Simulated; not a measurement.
# Sn2Ta6, a composed functional: a self-consistent calculation at fixed positions

Program: an electronic-structure code (development build), plane waves with its own PAW datasets. The cell is strained, with displaced atoms. It was generated, and needn't be a real material.

## Input

Lengths are in Å, energies in eV and positions fractional. Keys for the starting density, mixing and convergence are left out.

```yaml
crystal:
  lattice:
    - [5.26857, -0.062511, 0.025384]
    - [-0.062511, 5.39271, 0.043882]
    - [0.025384, 0.043882, 5.281557]
  atoms:
    - { symbol: Sn, position: [0.997128, 0.004667, 0.99127] }
    - { symbol: Sn, position: [0.479568, 0.498857, 0.492972] }
    - { symbol: Ta, position: [0.23701, 0.017613, 0.5089] }
    - { symbol: Ta, position: [0.492367, 0.766526, 0.014513] }
    - { symbol: Ta, position: [0.746753, 0.995245, 0.504156] }
    - { symbol: Ta, position: [0.499855, 0.250964, 0.030023] }
    - { symbol: Ta, position: [0.00275, 0.48184, 0.752338] }
    - { symbol: Ta, position: [0.995085, 0.480377, 0.244603] }
kpoints:
  mp_grid: { grid: [4, 4, 4], shift: [0.5, 0.0, 0.0] }
magnetization:
  spin_polarized: false
scf:
  occupations: { method: fermi_dirac }
  lower_state_search: "off"
hamiltonian:
  pseudopotentials: { kind: paw }
  xc: { exchange: rpw86, correlation: lda }
basis:
  ecutwfc: 420
```

## Result

- Free energy: -72794.7906 eV per cell, -9099.3488 eV per atom (its zero depends on the PAW datasets)
- Energy extrapolated to zero smearing: -72794.6580 eV per cell
- Valence electrons: 106
- k-points at the start of the run: 32
- Spin: not polarised

Electrons near each atom are the smooth valence density's integral over a sphere (radii in Å: Sn 1.40, Ta 1.40). The spheres may overlap, only waves up to 11 Å⁻¹ are summed, and the values aren't ionic charges.

| Atom | Electrons |
|---|---|
| Sn 1 | 12.66 |
| Sn 2 | 12.65 |
| Ta 3 | 11.37 |
| Ta 4 | 11.29 |
| Ta 5 | 11.33 |
| Ta 6 | 11.34 |
| Ta 7 | 11.33 |
| Ta 8 | 11.35 |

Long-wave Fourier components of the smooth valence density, as its integral over the cell times exp(-iG·r), in electrons:

| h k l | d, Å | Re | Im |
|---|---|---|---|
| 0 1 0 | 5.391 | 1.11 | -3.80 |
| 0 0 1 | 5.281 | 0.30 | -1.91 |
| 1 0 0 | 5.267 | 0.73 | -1.60 |
| 1 -1 0 | 3.813 | 3.26 | 3.61 |
| 0 1 1 | 3.804 | 2.37 | 2.06 |
| 1 0 1 | 3.748 | 3.32 | 4.33 |
| 0 1 -1 | 3.741 | 4.06 | -1.08 |
| 1 1 0 | 3.724 | 1.76 | -0.88 |
| 1 0 -1 | 3.711 | 2.24 | -2.33 |
| 1 -1 -1 | 3.098 | -1.98 | -1.01 |
| 1 -1 1 | 3.084 | -3.41 | -0.42 |
| 1 1 1 | 3.070 | 0.45 | -1.29 |
| 1 1 -1 | 3.017 | -0.61 | -1.39 |
| 0 2 0 | 2.696 | 26.1 | 2.73 |

This state isn't known to be the ground state.
